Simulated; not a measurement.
# Cr2Tl4, r2SCAN: a self-consistent calculation at fixed positions

Program: an electronic-structure code (development build), plane waves with its own PAW datasets. The cell is a known structure type with other elements put in, at an estimated volume. It was generated, and needn't be a real material.

## Input

Lengths are in Å, energies in eV and positions fractional. Keys for the starting density, mixing and convergence are left out.

```yaml
crystal:
  lattice:
    - [0.0, 5.608594, 0.0]
    - [6.916937, -2.804297, 0.0]
    - [2.9949, 0.0, -6.393422]
  atoms:
    - { symbol: Cr, position: [0.818, 0.636, 0.631] }
    - { symbol: Cr, position: [0.182, 0.364, 0.369] }
    - { symbol: Tl, position: [0.145, 0.29, 0.895] }
    - { symbol: Tl, position: [0.855, 0.71, 0.105] }
    - { symbol: Tl, position: [0.524, 0.048, 0.743] }
    - { symbol: Tl, position: [0.476, 0.952, 0.257] }
kpoints:
  mp_grid: { grid: [4, 3, 3], shift: [0.5, 0.0, 0.0] }
magnetization:
  spin_polarized: false
scf:
  occupations: { method: gaussian, width: 0.0941 }
  lower_state_search: "off"
hamiltonian:
  pseudopotentials: { kind: paw }
  xc: r2scan
basis:
  ecutwfc: 500
```

## Result

- Free energy: -52585.9719 eV per cell, -8764.3287 eV per atom (its zero depends on the PAW datasets)
- Energy extrapolated to zero smearing: -52585.9544 eV per cell
- Valence electrons: 80
- k-points at the start of the run: 18
- Spin: not polarised

Electrons near each atom are the smooth valence density's integral over a sphere (radii in Å: Cr 1.40, Tl 1.40). The spheres may overlap, only waves up to 11 Å⁻¹ are summed, and the values aren't ionic charges.

| Atom | Electrons |
|---|---|
| Cr 1 | 12.56 |
| Cr 2 | 12.56 |
| Tl 3 | 11.15 |
| Tl 4 | 11.15 |
| Tl 5 | 11.15 |
| Tl 6 | 11.15 |

Long-wave Fourier components of the smooth valence density, as its integral over the cell times exp(-iG·r), in electrons:

| h k l | d, Å | Re | Im |
|---|---|---|---|
| 0 0 1 | 6.393 | -0.58 | 0.00 |
| 0 1 0 | 6.264 | -0.96 | 0.00 |
| 0 1 1 | 5.896 | 11.5 | 0.00 |
| 1 0 0 | 5.119 | 2.22 | 0.00 |
| 1 -1 0 | 5.119 | 2.22 | 0.00 |
| 1 0 1 | 4.384 | -5.13 | 0.00 |
| 1 -1 -1 | 4.384 | -5.13 | 0.00 |
| 0 1 -1 | 3.749 | 1.92 | 0.00 |
| 1 0 -1 | 3.696 | 11.3 | 0.00 |
| 1 -1 1 | 3.696 | 11.3 | 0.00 |
| 0 1 2 | 3.514 | 14.6 | 0.00 |
| 1 1 1 | 3.496 | 3.41 | 0.00 |
| 1 -2 -1 | 3.496 | 3.42 | 0.00 |
| 0 2 1 | 3.449 | 9.23 | 0.00 |

This state isn't known to be the ground state.
